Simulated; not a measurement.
# Co2AlNd2, PBE: a self-consistent calculation at fixed positions

Program: an electronic-structure code (development build), plane waves with its own PAW datasets. The cell is a known structure type with other elements put in, then strained and with its atoms displaced. It was generated, and needn't be a real material.

## Input

Lengths are in Å, energies in eV and positions fractional. Keys for the starting density, mixing and convergence are left out.

```yaml
crystal:
  lattice:
    - [-2.15672, 2.820497, 4.329735]
    - [4.142064, -0.004863, -0.079211]
    - [2.150194, 2.797249, -4.31788]
  atoms:
    - { symbol: Co, position: [0.720688, 0.508291, 0.727248] }
    - { symbol: Co, position: [0.270267, 0.494178, 0.281094] }
    - { symbol: Al, position: [0.002122, 0.989695, 0.986608] }
    - { symbol: Nd, position: [0.273386, 0.786544, 0.702886] }
    - { symbol: Nd, position: [0.719898, 0.189411, 0.305257] }
kpoints:
  mp_grid: { grid: [4, 5, 4], shift: [0.0, 0.5, 0.5] }
magnetization:
  spin_polarized: false
scf:
  occupations: { method: fermi_dirac }
  lower_state_search: "off"
hamiltonian:
  pseudopotentials: { kind: paw }
  xc: pbe
basis:
  ecutwfc: 420
```

## Result

- Free energy: -25450.2819 eV per cell, -5090.0564 eV per atom (its zero depends on the PAW datasets)
- Energy extrapolated to zero smearing: -25449.7436 eV per cell
- Valence electrons: 65
- k-points at the start of the run: 40
- Spin: not polarised

Electrons near each atom are the smooth valence density's integral over a sphere (radii in Å: Co 1.39, Al 1.40, Nd 1.40). The spheres may overlap, only waves up to 11 Å⁻¹ are summed, and the values aren't ionic charges.

| Atom | Electrons |
|---|---|
| Co 1 | 16.65 |
| Co 2 | 16.62 |
| Al 3 | 2.20 |
| Nd 4 | 11.61 |
| Nd 5 | 11.60 |

Long-wave Fourier components of the smooth valence density, as its integral over the cell times exp(-iG·r), in electrons:

| h k l | d, Å | Re | Im |
|---|---|---|---|
| 1 0 0 | 4.706 | -6.33 | -0.23 |
| 0 0 1 | 4.688 | -9.72 | 0.44 |
| 1 0 -1 | 4.282 | 14.1 | 0.67 |
| 1 -1 -1 | 3.784 | -23.8 | -2.05 |
| 0 1 0 | 3.672 | -21.7 | 0.67 |
| 1 -1 0 | 3.336 | -8.59 | 0.93 |
| 0 1 1 | 3.329 | -10.7 | -0.73 |
| 1 0 1 | 2.809 | -10.8 | -0.07 |
| 2 -1 -1 | 2.675 | 15.0 | 0.26 |
| 1 -1 -2 | 2.665 | 13.1 | 0.19 |
| 1 1 0 | 2.593 | 12.1 | 0.97 |
| 0 1 -1 | 2.590 | 13.6 | 0.95 |
| 2 0 -1 | 2.549 | 3.22 | 0.14 |
| 1 0 -2 | 2.541 | 3.39 | 0.17 |

This state isn't known to be the ground state.
